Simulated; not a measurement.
# Na4C8Ag4N8Hg, a composed functional: a self-consistent calculation at fixed positions

Program: an electronic-structure code (development build), plane waves with its own PAW datasets. The cell is a crystal's, with a point defect. It was generated, and needn't be a real material.

## Input

Lengths are in Å, energies in eV and positions fractional. Keys for the starting density, mixing and convergence are left out.

```yaml
crystal:
  lattice:
    - [3.384141, 5.816534, -0.071136]
    - [3.47029, -1.989713, -0.027664]
    - [-2.572723, -1.819053, -18.381651]
  atoms:
    - { symbol: Na, position: [0.600267, 0.652358, 0.250817] }
    - { symbol: Na, position: [0.104494, 0.129999, 0.246707] }
    - { symbol: Na, position: [0.893972, 0.868223, 0.75276] }
    - { symbol: Na, position: [0.381685, 0.360937, 0.754809] }
    - { symbol: C, position: [0.351314, 0.929517, 0.886998] }
    - { symbol: C, position: [0.847323, 0.440722, 0.887882] }
    - { symbol: C, position: [0.010309, 0.209906, 0.615536] }
    - { symbol: C, position: [0.492529, 0.72289, 0.610805] }
    - { symbol: C, position: [0.159116, 0.589433, 0.111989] }
    - { symbol: C, position: [0.65843, 0.072811, 0.107288] }
    - { symbol: C, position: [0.487114, 0.300896, 0.393572] }
    - { symbol: C, position: [0.982195, 0.767819, 0.392092] }
    - { symbol: Ag, position: [0.490997, 0.490189, 0.498188] }
    - { symbol: Ag, position: [0.998026, 0.002113, 0.499249] }
    - { symbol: Ag, position: [0.993664, 0.477494, 0.999086] }
    - { symbol: Ag, position: [0.51098, 0.982624, 0.003157] }
    - { symbol: "N", position: [0.259843, 0.896124, 0.830349] }
    - { symbol: "N", position: [0.764177, 0.387076, 0.823849] }
    - { symbol: "N", position: [0.014014, 0.335246, 0.671793] }
    - { symbol: "N", position: [0.528997, 0.828696, 0.669165] }
    - { symbol: "N", position: [0.230878, 0.619893, 0.171007] }
    - { symbol: "N", position: [0.742547, 0.124205, 0.173315] }
    - { symbol: "N", position: [0.473417, 0.169468, 0.329262] }
    - { symbol: "N", position: [0.981068, 0.681823, 0.328305] }
    - { symbol: Hg, position: [0.088995, 0.315002, 0.865564] }
kpoints:
  mp_grid: { grid: [3, 5, 1], shift: [0.0, 0.0, 0.0] }
magnetization:
  spin_polarized: false
scf:
  occupations: { method: fermi_dirac }
  lower_state_search: "off"
hamiltonian:
  pseudopotentials: { kind: paw }
  xc: { exchange: rpw86, correlation: pbe }
total_charge: -2
basis:
  ecutwfc: 420
```

## Result

- Free energy: -55548.8796 eV per cell, -2221.9552 eV per atom (its zero depends on the PAW datasets)
- Energy extrapolated to zero smearing: -55548.7434 eV per cell
- Valence electrons: 206
- k-points at the start of the run: 8
- Spin: not polarised

Electrons near each atom are the smooth valence density's integral over a sphere (radii in Å: Na 1.40, C 1.06, Ag 1.40, N 1.02, Hg 1.40). The spheres may overlap, only waves up to 11 Å⁻¹ are summed, and the values aren't ionic charges.

| Atom | Electrons |
|---|---|
| Na 1 | 8.18 |
| Na 2 | 8.19 |
| Na 3 | 8.26 |
| Na 4 | 8.21 |
| C 5 | 4.68 |
| C 6 | 4.77 |
| C 7 | 4.68 |
| C 8 | 4.66 |
| C 9 | 4.65 |
| C 10 | 4.16 |
| C 11 | 4.22 |
| C 12 | 4.37 |
| Ag 13 | 18.08 |
| Ag 14 | 18.00 |
| Ag 15 | 18.06 |
| Ag 16 | 18.04 |
| N 17 | 5.52 |
| N 18 | 5.25 |
| N 19 | 5.42 |
| N 20 | 5.40 |
| N 21 | 5.41 |
| N 22 | 5.06 |
| N 23 | 5.09 |
| N 24 | 5.20 |
| Hg 25 | 19.26 |

Long-wave Fourier components of the smooth valence density, as its integral over the cell times exp(-iG·r), in electrons:

| h k l | d, Å | Re | Im |
|---|---|---|---|
| 0 0 1 | 18.419 | 13.4 | 14.5 |
| 0 0 2 | 9.210 | 20.1 | 19.2 |
| 1 0 0 | 6.660 | 16.0 | -8.91 |
| 1 0 -1 | 6.571 | 3.46 | -16.0 |
| 0 0 3 | 6.140 | -16.1 | 7.96 |
| 1 0 1 | 5.995 | 17.0 | 8.24 |
| 1 0 -2 | 5.806 | -12.0 | -12.1 |
| 1 0 2 | 5.064 | 6.13 | 16.1 |
| 1 0 -3 | 4.875 | -17.3 | 1.79 |
| 0 0 4 | 4.605 | 41.4 | -4.23 |
| 1 0 3 | 4.223 | -5.93 | 18.1 |
| 1 0 -4 | 4.070 | -10.1 | 9.66 |
| 0 1 0 | 3.992 | -5.15 | -14.4 |
| 0 1 -1 | 3.954 | -15.3 | -3.50 |

This state isn't known to be the ground state.
